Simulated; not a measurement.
# Bi4F12, a composed functional: a self-consistent calculation at fixed positions

Program: an electronic-structure code (development build), plane waves with its own PAW datasets. The cell matches entry 5910056 of the Crystallography Open Database, at 1.044 times its volume per atom.

## Input

Lengths are in Å, energies in eV and positions fractional. Keys for the starting density, mixing and convergence are left out.

```yaml
crystal:
  lattice:
    - [5.935273, 0.0, 0.0]
    - [0.0, 5.935273, 0.0]
    - [0.0, 0.0, 5.935273]
  atoms:
    - { symbol: Bi, position: [0.737, 0.737, 0.737] }
    - { symbol: Bi, position: [0.737, 0.263, 0.263] }
    - { symbol: Bi, position: [0.263, 0.263, 0.737] }
    - { symbol: Bi, position: [0.263, 0.737, 0.263] }
    - { symbol: F, position: [0.0, 0.0, 0.0] }
    - { symbol: F, position: [0.5, 0.5, 0.5] }
    - { symbol: F, position: [0.0, 0.5, 0.5] }
    - { symbol: F, position: [0.5, 0.0, 0.5] }
    - { symbol: F, position: [0.5, 0.5, 0.0] }
    - { symbol: F, position: [0.5, 0.0, 0.0] }
    - { symbol: F, position: [0.0, 0.5, 0.0] }
    - { symbol: F, position: [0.0, 0.0, 0.5] }
    - { symbol: F, position: [0.25, 0.25, 0.25] }
    - { symbol: F, position: [0.25, 0.75, 0.75] }
    - { symbol: F, position: [0.75, 0.75, 0.25] }
    - { symbol: F, position: [0.75, 0.25, 0.75] }
kpoints:
  mp_grid: { grid: [3, 3, 3], shift: [0.0, 0.0, 0.0] }
magnetization:
  spin_polarized: false
scf:
  occupations: { method: fermi_dirac, width: 0.0343 }
  lower_state_search: "off"
hamiltonian:
  pseudopotentials: { kind: paw }
  xc: { exchange: slater, correlation: none }
basis:
  ecutwfc: 420
```

## Result

- Free energy: -56705.0917 eV per cell, -3544.0682 eV per atom (its zero depends on the PAW datasets)
- Energy extrapolated to zero smearing: -56705.0917 eV per cell
- Valence electrons: 144
- k-points at the start of the run: 4
- Spin: not polarised

Electrons near each atom are the smooth valence density's integral over a sphere (radii in Å: Bi 1.40, F 0.96). The spheres may overlap, only waves up to 11 Å⁻¹ are summed, and the values aren't ionic charges.

| Atom | Electrons |
|---|---|
| Bi 1 | 12.25 |
| Bi 2 | 12.25 |
| Bi 3 | 12.25 |
| Bi 4 | 12.25 |
| F 5 | 6.57 |
| F 6 | 6.66 |
| F 7 | 6.62 |
| F 8 | 6.62 |
| F 9 | 6.62 |
| F 10 | 6.59 |
| F 11 | 6.59 |
| F 12 | 6.59 |
| F 13 | 6.58 |
| F 14 | 6.58 |
| F 15 | 6.58 |
| F 16 | 6.58 |

Long-wave Fourier components of the smooth valence density, as the integral over the cell of the density times exp(-iG·r), in electrons:

| h k l | d, Å | Re | Im |
|---|---|---|---|
| 0 0 1 | 5.935 | -3.81 | 0.00 |
| 0 1 0 | 5.935 | -3.81 | 0.00 |
| 1 0 0 | 5.935 | -3.81 | 0.00 |
| 0 1 1 | 4.197 | 0.27 | 0.00 |
| 0 1 -1 | 4.197 | 0.27 | 0.00 |
| 1 0 1 | 4.197 | 0.27 | 0.00 |
| 1 0 -1 | 4.197 | 0.27 | 0.00 |
| 1 1 0 | 4.197 | 0.27 | 0.00 |
| 1 -1 0 | 4.197 | 0.27 | 0.00 |
| 1 1 1 | 3.427 | -0.02 | -11.1 |
| 1 1 -1 | 3.427 | -0.02 | 11.1 |
| 1 -1 1 | 3.427 | -0.02 | 11.1 |
| 1 -1 -1 | 3.427 | -0.02 | -11.1 |
| 0 0 2 | 2.968 | -8.80 | 0.00 |

This state isn't known to be the ground state.
